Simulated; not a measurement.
# La6S8, PBE: a self-consistent calculation at fixed positions

Program: an electronic-structure code (development build), plane waves with its own PAW datasets. The cell matches entry 1539322 of the Crystallography Open Database, at 1.059 times its volume per atom.

## Input

Lengths are in Å, energies in eV and positions fractional. Keys for the starting density, mixing and convergence are left out.

```yaml
crystal:
  lattice:
    - [-4.433615, 4.433615, 4.433615]
    - [4.433615, -4.433615, 4.433615]
    - [4.433615, 4.433615, -4.433615]
  atoms:
    - { symbol: La, position: [0.25, 0.625, 0.375] }
    - { symbol: La, position: [0.375, 0.25, 0.625] }
    - { symbol: La, position: [0.75, 0.875, 0.125] }
    - { symbol: La, position: [0.125, 0.75, 0.875] }
    - { symbol: La, position: [0.625, 0.375, 0.25] }
    - { symbol: La, position: [0.875, 0.125, 0.75] }
    - { symbol: S, position: [0.15, 0.15, 0.15] }
    - { symbol: S, position: [0.85, 0.5, 0.0] }
    - { symbol: S, position: [0.5, 0.0, 0.35] }
    - { symbol: S, position: [0.0, 0.85, 0.5] }
    - { symbol: S, position: [0.35, 0.5, 0.0] }
    - { symbol: S, position: [0.65, 0.65, 0.65] }
    - { symbol: S, position: [0.0, 0.35, 0.5] }
    - { symbol: S, position: [0.5, 0.0, 0.85] }
kpoints:
  mp_grid: { grid: [3, 3, 3], shift: [0.5, 0.5, 0.5] }
magnetization:
  spin_polarized: false
scf:
  occupations: { method: gaussian, width: 0.0739 }
  lower_state_search: "off"
hamiltonian:
  pseudopotentials: { kind: paw }
  xc: pbe
basis:
  ecutwfc: 420
```

## Result

- Free energy: -44747.3347 eV per cell, -3196.2382 eV per atom (its zero depends on the PAW datasets)
- Energy extrapolated to zero smearing: -44747.3071 eV per cell
- Valence electrons: 114
- k-points at the start of the run: 4
- Spin: not polarised

Electrons near each atom are the smooth valence density's integral over a sphere (radii in Å: La 1.40, S 1.32). The spheres may overlap, only waves up to 11 Å⁻¹ are summed, and the values aren't ionic charges.

| Atom | Electrons |
|---|---|
| La 1 | 8.15 |
| La 2 | 8.15 |
| La 3 | 8.15 |
| La 4 | 8.15 |
| La 5 | 8.15 |
| La 6 | 8.15 |
| S 7 | 5.35 |
| S 8 | 5.35 |
| S 9 | 5.35 |
| S 10 | 5.35 |
| S 11 | 5.35 |
| S 12 | 5.35 |
| S 13 | 5.35 |
| S 14 | 5.35 |

Long-wave Fourier components of the smooth valence density, as its integral over the cell times exp(-iG·r), in electrons:

| h k l | d, Å | Re | Im |
|---|---|---|---|
| 0 1 1 | 3.620 | 1.36 | 8.18 |
| 0 1 -2 | 3.620 | 1.36 | 8.18 |
| 0 2 -1 | 3.620 | -1.36 | 8.18 |
| 1 0 1 | 3.620 | 1.36 | 8.18 |
| 1 0 -2 | 3.620 | -1.36 | -8.18 |
| 1 1 0 | 3.620 | 1.36 | 8.18 |
| 1 1 -2 | 3.620 | -1.36 | -8.18 |
| 1 -2 0 | 3.620 | 1.36 | 8.18 |
| 1 -2 1 | 3.620 | -1.36 | -8.18 |
| 2 0 -1 | 3.620 | 1.36 | -8.18 |
| 2 -1 0 | 3.620 | -1.36 | 8.18 |
| 2 -1 -1 | 3.620 | -1.36 | 8.18 |
| 0 0 2 | 3.135 | -0.55 | 0.00 |
| 0 2 0 | 3.135 | -0.55 | 0.00 |

This state isn't known to be the ground state.
